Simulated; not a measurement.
# Sb2Tm6Fe, r2SCAN: a self-consistent calculation at fixed positions

Program: an electronic-structure code (development build), plane waves with its own PAW datasets. The cell is strained, with displaced atoms. It was generated, and needn't be a real material.

## Input

Lengths are in Å, energies in eV and positions fractional. Keys for the starting density, mixing and convergence are left out.

```yaml
crystal:
  lattice:
    - [7.920624, 0.011553, 0.002816]
    - [-3.950307, 6.97013, 0.023934]
    - [0.001448, 0.015054, 4.230282]
  atoms:
    - { symbol: Sb, position: [0.323956, 0.671245, 0.001911] }
    - { symbol: Sb, position: [0.676943, 0.336022, 0.000904] }
    - { symbol: Tm, position: [0.250513, 0.996799, 0.984339], spin: 2.0 }
    - { symbol: Tm, position: [0.752174, 0.745457, 0.991209], spin: -2.0 }
    - { symbol: Tm, position: [0.998295, 0.247734, 0.007789], spin: 2.0 }
    - { symbol: Tm, position: [0.591282, 0.000639, 0.499758], spin: -2.0 }
    - { symbol: Tm, position: [0.403796, 0.407064, 0.512149], spin: 2.0 }
    - { symbol: Tm, position: [0.996365, 0.593785, 0.491902], spin: -2.0 }
    - { symbol: Fe, position: [0.001585, 0.001544, 0.490193], spin: 4.0 }
kpoints:
  mp_grid: { grid: [3, 3, 4], shift: [0.0, 0.0, 0.5] }
magnetization:
  spin_polarized: true
scf:
  occupations: { method: fermi_dirac, width: 0.1468 }
hamiltonian:
  pseudopotentials: { kind: paw }
  xc: r2scan
basis:
  ecutwfc: 500
```

## Result

- Free energy: -95026.9813 eV per cell, -10558.5535 eV per atom (its zero depends on the PAW datasets)
- Energy extrapolated to zero smearing: -95026.4771 eV per cell
- Valence electrons: 184
- k-points at the start of the run: 18
- Spin: collinear
- Total spin moment of the cell: about -0.2 μB

Electrons near each atom are the smooth valence density's integral over a sphere (radii in Å: Sb 1.40, Tm 1.40, Fe 1.40). The spheres may overlap, only waves up to 11 Å⁻¹ are summed, and the values aren't ionic charges. The spin moments are the program's own, from other spheres that don't overlap.

| Atom | Electrons | Spin moment, μB |
|---|---|---|
| Sb 1 | 13.38 | -0.01 |
| Sb 2 | 13.39 | -0.01 |
| Tm 3 | 20.84 | 1.45 |
| Tm 4 | 20.80 | -1.80 |
| Tm 5 | 20.82 | 1.46 |
| Tm 6 | 20.77 | -1.70 |
| Tm 7 | 20.76 | 1.34 |
| Tm 8 | 20.79 | -1.71 |
| Fe 9 | 15.38 | 2.76 |

Long-wave Fourier components of the smooth valence density, as its integral over the cell times exp(-iG·r), in electrons:

| h k l | d, Å | Re | Im |
|---|---|---|---|
| 0 1 0 | 6.976 | 8.51 | 0.58 |
| 1 0 0 | 6.896 | 10.4 | 0.04 |
| 1 -1 0 | 6.879 | 6.79 | -1.50 |
| 0 0 1 | 4.230 | 9.01 | 1.33 |
| 1 1 0 | 4.015 | -5.87 | -0.95 |
| 1 -2 0 | 4.005 | -9.11 | 1.48 |
| 2 -1 0 | 3.960 | -4.00 | -0.87 |
| 0 1 1 | 3.629 | 5.07 | 1.24 |
| 1 0 1 | 3.613 | 8.59 | -3.07 |
| 1 -1 -1 | 3.608 | 2.18 | -2.94 |
| 0 1 -1 | 3.606 | 6.17 | 0.10 |
| 1 0 -1 | 3.599 | 5.65 | 3.88 |
| 1 -1 1 | 3.599 | 6.39 | 1.65 |
| 0 2 0 | 3.488 | 15.2 | -0.74 |

This state isn't known to be the ground state. An open f shell has many self-consistent states, and a run often ends in a higher one.
